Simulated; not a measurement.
# HK4As2, PBE: a self-consistent calculation at fixed positions

Program: an electronic-structure code (development build), plane waves with its own PAW datasets. The cell is a known structure type with other elements put in, then strained and with its atoms displaced. It was generated, and needn't be a real material.

## Input

Lengths are in Å, energies in eV and positions fractional. Keys for the starting density, mixing and convergence are left out.

```yaml
crystal:
  lattice:
    - [2.851879, 4.948294, -0.023805]
    - [-2.835964, 4.939105, -0.007994]
    - [-0.029242, -3.32359, 8.55203]
  atoms:
    - { symbol: H, position: [0.025408, 0.95988, 0.975077] }
    - { symbol: K, position: [0.385403, 0.388089, 0.168537] }
    - { symbol: K, position: [0.630614, 0.629973, 0.863425] }
    - { symbol: As, position: [0.060898, 0.072668, 0.244057] }
    - { symbol: As, position: [0.899636, 0.915899, 0.762116] }
    - { symbol: K, position: [0.210806, 0.198281, 0.628847] }
    - { symbol: K, position: [0.81665, 0.790095, 0.389104] }
kpoints:
  mp_grid: { grid: [4, 4, 2], shift: [0.0, 0.0, 0.0] }
magnetization:
  spin_polarized: false
scf:
  occupations: { method: fermi_dirac }
  lower_state_search: "off"
hamiltonian:
  pseudopotentials: { kind: paw }
  xc: pbe
basis:
  ecutwfc: 420
```

## Result

- Free energy: -15880.6310 eV per cell, -2268.6616 eV per atom (its zero depends on the PAW datasets)
- Energy extrapolated to zero smearing: -15880.5319 eV per cell
- Valence electrons: 67
- k-points at the start of the run: 20
- Spin: not polarised

Electrons near each atom are the smooth valence density's integral over a sphere (radii in Å: H 0.66, K 1.40, As 1.40). The spheres may overlap, only waves up to 11 Å⁻¹ are summed, and the values aren't ionic charges.

| Atom | Electrons |
|---|---|
| H 1 | 0.54 |
| K 2 | 7.84 |
| K 3 | 7.83 |
| As 4 | 13.84 |
| As 5 | 13.94 |
| K 6 | 7.85 |
| K 7 | 7.85 |

Long-wave Fourier components of the smooth valence density, as its integral over the cell times exp(-iG·r), in electrons:

| h k l | d, Å | Re | Im |
|---|---|---|---|
| 0 0 1 | 8.541 | -0.01 | -0.17 |
| 1 1 -1 | 4.860 | 14.7 | 4.04 |
| 1 0 0 | 4.841 | 17.8 | 2.75 |
| 0 1 0 | 4.836 | 17.4 | 1.72 |
| 1 0 -1 | 4.619 | 4.37 | 2.16 |
| 1 1 0 | 4.602 | 3.97 | 2.72 |
| 0 1 -1 | 4.593 | 4.43 | -0.16 |
| 0 0 2 | 4.271 | -27.4 | 1.98 |
| 1 1 -2 | 3.926 | -14.7 | -2.95 |
| 0 1 1 | 3.907 | -15.6 | 1.92 |
| 1 0 1 | 3.895 | -16.4 | 0.06 |
| 1 0 -2 | 3.570 | 4.10 | -1.42 |
| 0 1 -2 | 3.548 | 3.71 | 1.72 |
| 1 1 1 | 3.546 | 3.65 | -5.51 |

This state isn't known to be the ground state.
